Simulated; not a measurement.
# TaFe2O4Ag2Y2Si2, PBEsol: a self-consistent calculation at fixed positions

Program: an electronic-structure code (development build), plane waves with its own PAW datasets. The cell is a stack of two films. It was generated, and needn't be a real material.

## Input

Lengths are in Å, energies in eV and positions fractional. Keys for the starting density, mixing and convergence are left out.

```yaml
crystal:
  lattice:
    - [3.633675, 0.040203, 0.015197]
    - [-1.851653, -3.337602, 0.023153]
    - [0.065925, -0.154037, 16.887776]
  atoms:
    - { symbol: Ta, position: [0.941292, 0.919187, 0.281228] }
    - { symbol: Fe, position: [0.275891, 0.57138, 0.151766] }
    - { symbol: Fe, position: [0.931186, 0.882761, 0.044035] }
    - { symbol: O, position: [0.238393, 0.553196, 0.24043] }
    - { symbol: O, position: [0.623452, 0.252802, 0.326698] }
    - { symbol: O, position: [0.263498, 0.555139, 0.053547] }
    - { symbol: O, position: [0.909018, 0.880684, 0.140324] }
    - { symbol: Ag, position: [0.694888, 0.815926, 0.757433] }
    - { symbol: Ag, position: [0.350058, 0.176751, 0.465015] }
    - { symbol: "Y", position: [0.020043, 0.499472, 0.609501] }
    - { symbol: "Y", position: [0.047967, 0.499006, 0.910394] }
    - { symbol: Si, position: [0.672692, 0.839908, 0.465042] }
    - { symbol: Si, position: [0.391131, 0.189445, 0.75963] }
kpoints:
  mp_grid: { grid: [6, 5, 1], shift: [0.5, 0.5, 0.0] }
magnetization:
  spin_polarized: false
scf:
  occupations: { method: fermi_dirac, width: 0.0392 }
  lower_state_search: "off"
hamiltonian:
  pseudopotentials: { kind: paw }
  xc: pbesol
basis:
  ecutwfc: 420
```

## Result

- Free energy: -44816.5602 eV per cell, -3447.4277 eV per atom (its zero depends on the PAW datasets)
- Energy extrapolated to zero smearing: -44816.5212 eV per cell
- Valence electrons: 137
- k-points at the start of the run: 15
- Spin: not polarised

Electrons near each atom are the smooth valence density's integral over a sphere (radii in Å: Ta 1.40, Fe 1.40, O 0.95, Ag 1.40, Y 1.40, Si 1.40). The spheres may overlap, only waves up to 11 Å⁻¹ are summed, and the values aren't ionic charges.

| Atom | Electrons |
|---|---|
| Ta 1 | 10.88 |
| Fe 2 | 18.27 |
| Fe 3 | 16.56 |
| O 4 | 6.06 |
| O 5 | 5.57 |
| O 6 | 5.73 |
| O 7 | 5.77 |
| Ag 8 | 18.82 |
| Ag 9 | 18.77 |
| Y 10 | 8.81 |
| Y 11 | 8.81 |
| Si 12 | 4.24 |
| Si 13 | 4.30 |

Long-wave Fourier components of the smooth valence density, as its integral over the cell times exp(-iG·r), in electrons:

| h k l | d, Å | Re | Im |
|---|---|---|---|
| 0 0 1 | 16.885 | 8.71 | -17.2 |
| 0 0 2 | 8.443 | -4.27 | -12.6 |
| 0 0 3 | 5.628 | -10.9 | -22.5 |
| 0 0 4 | 4.221 | 18.3 | -3.59 |
| 0 0 5 | 3.377 | -9.99 | -3.48 |
| 0 1 0 | 3.317 | -0.04 | 18.4 |
| 0 1 1 | 3.266 | -10.8 | 28.1 |
| 0 1 -1 | 3.243 | -4.39 | 25.3 |
| 1 -1 0 | 3.216 | 19.0 | 11.0 |
| 1 -1 -1 | 3.160 | 6.47 | 23.4 |
| 1 -1 1 | 3.158 | 2.34 | 16.8 |
| 1 0 0 | 3.158 | 12.7 | -7.86 |
| 1 0 1 | 3.113 | 0.26 | -3.12 |
| 0 1 2 | 3.107 | 21.5 | -5.29 |

This state isn't known to be the ground state.
